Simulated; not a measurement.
# Ga2Te2, PBE: a self-consistent calculation at fixed positions

Program: an electronic-structure code (development build), plane waves with its own PAW datasets. The cell is a known structure type with other elements put in, at an estimated volume. It was generated, and needn't be a real material.

## Input

Lengths are in Å, energies in eV and positions fractional. Keys for the starting density, mixing and convergence are left out.

```yaml
crystal:
  lattice:
    - [4.265866, 0.0, 0.0]
    - [-2.132933, 3.694353, 0.0]
    - [0.0, 0.0, 6.949238]
  atoms:
    - { symbol: Ga, position: [0.0, 0.0, 0.0] }
    - { symbol: Ga, position: [0.0, 0.0, 0.5] }
    - { symbol: Te, position: [0.3333, 0.6667, 0.25] }
    - { symbol: Te, position: [0.6666, 0.3333, 0.75] }
kpoints:
  mp_grid: { grid: [5, 5, 3], shift: [0.0, 0.0, 0.0] }
magnetization:
  spin_polarized: false
scf:
  occupations: { method: fermi_dirac }
  lower_state_search: "off"
hamiltonian:
  pseudopotentials: { kind: paw }
  xc: pbe
basis:
  ecutwfc: 420
```

## Result

- Free energy: -21526.6557 eV per cell, -5381.6639 eV per atom (its zero depends on the PAW datasets)
- Energy extrapolated to zero smearing: -21526.6219 eV per cell
- Valence electrons: 58
- k-points at the start of the run: 18
- Spin: not polarised

Electrons near each atom are the smooth valence density's integral over a sphere (radii in Å: Ga 1.40, Te 1.40). The spheres may overlap, only waves up to 11 Å⁻¹ are summed, and the values aren't ionic charges.

| Atom | Electrons |
|---|---|
| Ga 1 | 11.75 |
| Ga 2 | 11.75 |
| Te 3 | 14.05 |
| Te 4 | 14.05 |

Long-wave Fourier components of the smooth valence density, as its integral over the cell times exp(-iG·r), in electrons:

| h k l | d, Å | Re | Im |
|---|---|---|---|
| 0 1 0 | 3.694 | 8.95 | 0.00 |
| 1 0 0 | 3.694 | 8.94 | 0.00 |
| 1 -1 0 | 3.694 | 8.94 | 0.00 |
| 0 0 2 | 3.475 | -1.62 | 0.00 |
| 0 1 1 | 3.262 | 17.4 | 0.00 |
| 0 1 -1 | 3.262 | -17.4 | 0.00 |
| 1 0 1 | 3.262 | -17.4 | -0.01 |
| 1 0 -1 | 3.262 | 17.4 | 0.01 |
| 1 -1 1 | 3.262 | 17.4 | 0.01 |
| 1 -1 -1 | 3.262 | -17.4 | -0.01 |
| 0 1 2 | 2.531 | 24.2 | 0.00 |
| 0 1 -2 | 2.531 | 24.2 | 0.00 |
| 1 0 2 | 2.531 | 24.2 | 0.00 |
| 1 0 -2 | 2.531 | 24.2 | 0.00 |

This state isn't known to be the ground state.
